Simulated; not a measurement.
# Ba2Bi2F6, PBE: a self-consistent calculation at fixed positions

Program: an electronic-structure code (development build), plane waves with its own PAW datasets. The cell is a known structure type with other elements put in, then strained and with its atoms displaced. It was generated, and needn't be a real material.

## Input

Lengths are in Å, energies in eV and positions fractional. Keys for the starting density, mixing and convergence are left out.

```yaml
crystal:
  lattice:
    - [2.993743, 1.635424, 5.000952]
    - [-3.27705, 1.798671, 5.117473]
    - [-0.000278, -3.894778, 5.223141]
  atoms:
    - { symbol: Ba, position: [0.253137, 0.249439, 0.257262] }
    - { symbol: Ba, position: [0.745804, 0.74739, 0.74894] }
    - { symbol: Bi, position: [0.002844, 0.996257, 0.004378] }
    - { symbol: Bi, position: [0.496796, 0.502902, 0.498145] }
    - { symbol: F, position: [0.801895, 0.700976, 0.258357] }
    - { symbol: F, position: [0.251984, 0.798407, 0.705853] }
    - { symbol: F, position: [0.69054, 0.262808, 0.795181] }
    - { symbol: F, position: [0.21349, 0.287692, 0.732199] }
    - { symbol: F, position: [0.738473, 0.20388, 0.300667] }
    - { symbol: F, position: [0.292178, 0.741033, 0.208755] }
kpoints:
  mp_grid: { grid: [4, 4, 4], shift: [0.0, 0.0, 0.5] }
magnetization:
  spin_polarized: false
scf:
  occupations: { method: fermi_dirac }
  lower_state_search: "off"
hamiltonian:
  pseudopotentials: { kind: paw }
  xc: pbe
basis:
  ecutwfc: 420
```

## Result

- Free energy: -41543.9897 eV per cell, -4154.3990 eV per atom (its zero depends on the PAW datasets)
- Energy extrapolated to zero smearing: -41543.9124 eV per cell
- Valence electrons: 92
- k-points at the start of the run: 32
- Spin: not polarised

Electrons near each atom are the smooth valence density's integral over a sphere (radii in Å: Ba 1.40, Bi 1.40, F 0.96). The spheres may overlap, only waves up to 11 Å⁻¹ are summed, and the values aren't ionic charges.

| Atom | Electrons |
|---|---|
| Ba 1 | 7.37 |
| Ba 2 | 7.36 |
| Bi 3 | 12.94 |
| Bi 4 | 12.95 |
| F 5 | 6.74 |
| F 6 | 6.71 |
| F 7 | 6.71 |
| F 8 | 6.74 |
| F 9 | 6.71 |
| F 10 | 6.72 |

Long-wave Fourier components of the smooth valence density, as its integral over the cell times exp(-iG·r), in electrons:

| h k l | d, Å | Re | Im |
|---|---|---|---|
| 0 0 1 | 5.364 | -1.69 | -0.45 |
| 0 1 0 | 5.261 | -0.62 | 0.33 |
| 1 1 1 | 5.104 | 2.62 | -0.38 |
| 1 0 0 | 4.952 | -1.32 | -0.83 |
| 0 1 1 | 4.518 | 21.8 | 0.84 |
| 1 0 1 | 4.505 | 21.5 | -0.57 |
| 1 1 0 | 4.394 | 21.5 | 0.86 |
| 0 1 -1 | 3.283 | 13.0 | 0.45 |
| 1 1 2 | 3.253 | 14.3 | 0.13 |
| 1 2 1 | 3.166 | 13.7 | -0.34 |
| 1 0 -1 | 3.134 | 11.7 | 1.27 |
| 1 -1 0 | 3.131 | 12.1 | -1.95 |
| 2 1 1 | 3.024 | 12.8 | -0.28 |
| 1 0 2 | 2.803 | -11.9 | -0.93 |

This state isn't known to be the ground state.
